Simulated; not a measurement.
# Ta4O10, a composed functional: a self-consistent calculation at fixed positions

Program: an electronic-structure code (development build), plane waves with its own PAW datasets. The cell matches entry 2102123 of the Crystallography Open Database, at 0.993 times its volume per atom.

## Input

Lengths are in Å, energies in eV and positions fractional. Keys for the starting density, mixing and convergence are left out.

```yaml
crystal:
  lattice:
    - [6.37825966, 2.42138698, 0.0]
    - [6.37825966, -2.42138698, 0.0]
    - [1.35888415, 0.0, -5.34513056]
  atoms:
    - { symbol: Ta, position: [0.3865, 0.8925, 0.7377] }
    - { symbol: Ta, position: [0.1075, 0.6135, 0.7623] }
    - { symbol: Ta, position: [0.6135, 0.1075, 0.2623] }
    - { symbol: Ta, position: [0.8925, 0.3865, 0.2377] }
    - { symbol: O, position: [0.102, 0.898, 0.75] }
    - { symbol: O, position: [0.898, 0.102, 0.25] }
    - { symbol: O, position: [0.44, 0.338, 0.01] }
    - { symbol: O, position: [0.662, 0.56, 0.49] }
    - { symbol: O, position: [0.56, 0.662, 0.99] }
    - { symbol: O, position: [0.338, 0.44, 0.51] }
    - { symbol: O, position: [0.73, 0.868, 0.645] }
    - { symbol: O, position: [0.132, 0.27, 0.855] }
    - { symbol: O, position: [0.27, 0.132, 0.355] }
    - { symbol: O, position: [0.868, 0.73, 0.145] }
kpoints:
  mp_grid: { grid: [4, 4, 4], shift: [0.5, 0.5, 0.5] }
magnetization:
  spin_polarized: false
scf:
  occupations: { method: fermi_dirac }
  lower_state_search: "off"
hamiltonian:
  pseudopotentials: { kind: paw }
  xc: { exchange: { rpw86: 0.45, b88: 0.55 }, correlation: pbe }
basis:
  ecutwfc: 420
```

## Result

- Free energy: -45658.1599 eV per cell, -3261.2971 eV per atom (its zero depends on the PAW datasets)
- Energy extrapolated to zero smearing: -45658.1599 eV per cell
- Valence electrons: 112
- k-points at the start of the run: 20
- Spin: not polarised

Electrons near each atom are the smooth valence density's integral over a sphere (radii in Å: Ta 1.40, O 0.95). The spheres may overlap, only waves up to 11 Å⁻¹ are summed, and the values aren't ionic charges.

| Atom | Electrons |
|---|---|
| Ta 1 | 12.50 |
| Ta 2 | 12.50 |
| Ta 3 | 12.50 |
| Ta 4 | 12.50 |
| O 5 | 5.84 |
| O 6 | 5.84 |
| O 7 | 5.98 |
| O 8 | 5.98 |
| O 9 | 5.98 |
| O 10 | 5.98 |
| O 11 | 5.83 |
| O 12 | 5.83 |
| O 13 | 5.83 |
| O 14 | 5.83 |

Long-wave Fourier components of the smooth valence density, as its integral over the cell times exp(-iG·r), in electrons:

| h k l | d, Å | Re | Im |
|---|---|---|---|
| 1 1 0 | 6.182 | -10.8 | 0.00 |
| 0 1 0 | 4.509 | -0.61 | 0.00 |
| 1 0 0 | 4.509 | -0.61 | 0.00 |
| 0 1 1 | 3.610 | -26.4 | 0.00 |
| 1 0 1 | 3.610 | 26.4 | 0.00 |
| 0 1 -1 | 3.303 | 19.7 | 0.00 |
| 1 0 -1 | 3.303 | -19.7 | 0.00 |
| 1 2 0 | 3.139 | 2.28 | 0.00 |
| 2 1 0 | 3.139 | 2.28 | 0.00 |
| 2 2 0 | 3.091 | -26.7 | 0.00 |
| 1 2 1 | 2.960 | 18.7 | 0.00 |
| 2 1 1 | 2.960 | -18.7 | 0.00 |
| 1 1 2 | 2.708 | 10.3 | 0.00 |
| 0 0 2 | 2.673 | -18.2 | 0.00 |

This state isn't known to be the ground state.
